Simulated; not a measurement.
# O4Se3Ti4, PBE +U: a self-consistent calculation at fixed positions

Program: an electronic-structure code (development build), plane waves with its own PAW datasets. The cell is a known structure type with other elements put in, then strained and with its atoms displaced. It was generated, and needn't be a real material.

## Input

Lengths are in Å, energies in eV and positions fractional. Keys for the starting density, mixing and convergence are left out.

```yaml
crystal:
  lattice:
    - [-7.783324, 0.02011, -0.008526]
    - [0.00953, -3.695587, 0.007398]
    - [0.001718, 1.835924, 5.951176]
  atoms:
    - { symbol: O, position: [0.00896, 0.996808, 0.996284] }
    - { symbol: O, position: [0.496677, 0.028451, 0.026821] }
    - { symbol: O, position: [0.761071, 0.706329, 0.365129] }
    - { symbol: O, position: [0.236961, 0.67094, 0.39071] }
    - { symbol: Se, position: [0.638861, 0.346271, 0.716885] }
    - { symbol: Se, position: [0.36523, 0.356922, 0.710616] }
    - { symbol: Se, position: [0.988059, 0.316815, 0.62992] }
    - { symbol: Ti, position: [0.767045, 0.093935, 0.155215], spin: 1.0 }
    - { symbol: Ti, position: [0.234888, 0.062749, 0.173624], spin: 1.0 }
    - { symbol: Ti, position: [0.999913, 0.610063, 0.179731], spin: 1.0 }
    - { symbol: Ti, position: [0.482422, 0.607374, 0.235369], spin: 1.0 }
kpoints:
  mp_grid: { grid: [3, 5, 3], shift: [0.5, 0.0, 0.5] }
magnetization:
  spin_polarized: true
scf:
  occupations: { method: fermi_dirac }
hamiltonian:
  pseudopotentials: { kind: paw }
  xc: pbe
  hubbard:
    projectors: all-electron-ortho-atomic
    sites: [{ species: Ti, l: d, u: 4.76, j: 0.56 }]
basis:
  ecutwfc: 420
```

## Result

- Free energy: -28664.4818 eV per cell, -2605.8620 eV per atom (its zero depends on the PAW datasets)
- Energy extrapolated to zero smearing: -28664.4083 eV per cell
- Valence electrons: 120
- k-points at the start of the run: 23
- Spin: collinear
- Total spin moment of the cell: about 1.0 μB

Electrons near each atom are the smooth valence density's integral over a sphere (radii in Å: O 0.95, Se 1.40, Ti 1.40). The spheres may overlap, only waves up to 11 Å⁻¹ are summed, and the values aren't ionic charges. The spin moments are the program's own, from other spheres that don't overlap.

| Atom | Electrons | Spin moment, μB |
|---|---|---|
| O 1 | 5.70 | -0.02 |
| O 2 | 5.64 | 0.01 |
| O 3 | 5.61 | -0.02 |
| O 4 | 5.62 | 0.01 |
| Se 5 | 15.11 | -0.02 |
| Se 6 | 15.09 | -0.02 |
| Se 7 | 14.73 | -0.01 |
| Ti 8 | 11.00 | 1.16 |
| Ti 9 | 11.14 | 1.11 |
| Ti 10 | 11.08 | -0.43 |
| Ti 11 | 10.94 | -1.19 |

Long-wave Fourier components of the smooth valence density, as its integral over the cell times exp(-iG·r), in electrons:

| h k l | d, Å | Re | Im |
|---|---|---|---|
| 1 0 0 | 7.783 | -1.47 | -0.28 |
| 0 0 1 | 5.955 | 2.55 | -7.29 |
| 1 0 -1 | 4.734 | 0.30 | 8.26 |
| 1 0 1 | 4.724 | -3.79 | -6.94 |
| 2 0 0 | 3.892 | 8.77 | 3.60 |
| 0 1 0 | 3.534 | -11.1 | -19.1 |
| 0 1 -1 | 3.526 | -12.8 | 19.0 |
| 2 0 -1 | 3.261 | 4.77 | -10.7 |
| 2 0 1 | 3.254 | 5.99 | 7.98 |
| 1 -1 0 | 3.224 | 2.84 | -1.95 |
| 1 -1 1 | 3.217 | 4.26 | -2.98 |
| 1 1 0 | 3.211 | 8.26 | 2.94 |
| 1 1 -1 | 3.206 | 5.17 | 0.27 |
| 0 0 2 | 2.977 | -29.8 | -32.5 |

This state isn't known to be the ground state.
